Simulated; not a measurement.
# CeNi, r2SCAN: a self-consistent calculation at fixed positions

Program: an electronic-structure code (development build), plane waves with its own PAW datasets. The cell is a known structure type with other elements put in, at an estimated volume. It was generated, and needn't be a real material.

## Input

Lengths are in Å, energies in eV and positions fractional. Keys for the starting density, mixing and convergence are left out.

```yaml
crystal:
  lattice:
    - [3.461105, 0.0, 0.0]
    - [0.0, 3.461105, 0.0]
    - [0.0, 0.0, 3.461105]
  atoms:
    - { symbol: Ce, position: [0.5, 0.5, 0.5] }
    - { symbol: Ni, position: [0.0, 0.0, 0.0] }
kpoints:
  mp_grid: { grid: [5, 5, 5], shift: [0.0, 0.0, 0.0] }
magnetization:
  spin_polarized: false
scf:
  occupations: { method: gaussian, width: 0.0256 }
  lower_state_search: standard
hamiltonian:
  pseudopotentials: { kind: paw }
  xc: r2scan
basis:
  ecutwfc: 500
```

## Result

- Free energy: -12435.2222 eV per cell, -6217.6111 eV per atom (its zero depends on the PAW datasets)
- Energy extrapolated to zero smearing: -12435.2214 eV per cell
- Valence electrons: 30
- k-points at the start of the run: 10
- Spin: not polarised

Electrons near each atom are the smooth valence density's integral over a sphere (radii in Å: Ce 1.40, Ni 1.38). The spheres may overlap, only waves up to 11 Å⁻¹ are summed, and the values aren't ionic charges.

| Atom | Electrons |
|---|---|
| Ce 1 | 9.36 |
| Ni 2 | 17.55 |

Long-wave Fourier components of the smooth valence density, as the integral over the cell of the density times exp(-iG·r), in electrons:

| h k l | d, Å | Re | Im |
|---|---|---|---|
| 0 0 1 | 3.461 | 8.95 | 0.00 |
| 0 1 0 | 3.461 | 8.95 | 0.00 |
| 1 0 0 | 3.461 | 8.95 | 0.00 |
| 0 1 1 | 2.447 | 15.1 | 0.00 |
| 0 1 -1 | 2.447 | 15.1 | 0.00 |
| 1 0 1 | 2.447 | 15.1 | 0.00 |
| 1 0 -1 | 2.447 | 15.1 | 0.00 |
| 1 1 0 | 2.447 | 15.1 | 0.00 |
| 1 -1 0 | 2.447 | 15.1 | 0.00 |
| 1 1 1 | 1.998 | 8.84 | 0.00 |
| 1 1 -1 | 1.998 | 8.84 | 0.00 |
| 1 -1 1 | 1.998 | 8.84 | 0.00 |
| 1 -1 -1 | 1.998 | 8.84 | 0.00 |
| 0 0 2 | 1.731 | 9.69 | 0.00 |

This state isn't known to be the ground state. Spin polarisation was switched off, and a magnetic state may lie much lower.
